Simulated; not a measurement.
# ZnFeSb, PBE with spin-orbit coupling: a self-consistent calculation at fixed positions

Program: an electronic-structure code (development build), plane waves with its own PAW datasets. The cell is strained, with displaced atoms. It was generated, and needn't be a real material.

## Input

Lengths are in Å, energies in eV and positions fractional. Keys for the starting density, mixing and convergence are left out.

```yaml
crystal:
  lattice:
    - [9.1e-05, 2.838258, 2.837463]
    - [2.840387, -0.00321, 2.840764]
    - [2.838343, 2.839514, -0.001165]
  atoms:
    - { symbol: Zn, position: [0.710128, 0.782011, 0.751752] }
    - { symbol: Fe, position: [0.233563, 0.307573, 0.248693] }
    - { symbol: Sb, position: [0.9469, 0.017817, 0.003429] }
kpoints:
  mp_grid: { grid: [6, 6, 6], shift: [0.0, 0.0, 0.0] }
magnetization:
  noncollinear: true
  spin_orbit: true
scf:
  occupations: { method: gaussian, width: 0.0358 }
hamiltonian:
  pseudopotentials: { kind: paw_fr }
  xc: pbe
basis:
  ecutwfc: 420
```

## Result

- Free energy: -14284.0161 eV per cell, -4761.3387 eV per atom (its zero depends on the PAW datasets)
- Energy extrapolated to zero smearing: -14284.0155 eV per cell
- Valence electrons: 43
- k-points at the start of the run: 112
- Spin: spinor wavefunctions, with every site's spin moment under 0.01 μB

Electrons near each atom are the smooth valence density's integral over a sphere (radii in Å: Zn 1.40, Fe 1.40, Sb 1.40). The spheres may overlap, only waves up to 11 Å⁻¹ are summed, and the values aren't ionic charges.

| Atom | Electrons |
|---|---|
| Zn 1 | 11.75 |
| Fe 2 | 16.12 |
| Sb 3 | 13.82 |

Long-wave Fourier components of the smooth valence density, as its integral over the cell times exp(-iG·r), in electrons:

| h k l | d, Å | Re | Im |
|---|---|---|---|
| 0 1 0 | 3.283 | 6.92 | -3.73 |
| 0 0 1 | 3.279 | 9.71 | -3.49 |
| 1 1 1 | 3.277 | 12.7 | 4.80 |
| 1 0 0 | 3.277 | 8.02 | -0.38 |
| 1 0 1 | 2.841 | -10.9 | -0.55 |
| 1 1 0 | 2.840 | -10.6 | 4.36 |
| 0 1 1 | 2.839 | -10.0 | 4.46 |
| 0 1 -1 | 2.010 | 20.0 | -4.80 |
| 1 -1 0 | 2.009 | 18.6 | 9.09 |
| 1 2 1 | 2.009 | 19.1 | -5.39 |
| 1 1 2 | 2.007 | 20.4 | -0.82 |
| 1 0 -1 | 2.007 | 20.1 | 4.48 |
| 2 1 1 | 2.007 | 19.5 | 3.56 |
| 1 -1 1 | 1.714 | 5.17 | 0.62 |

This state isn't known to be the ground state.
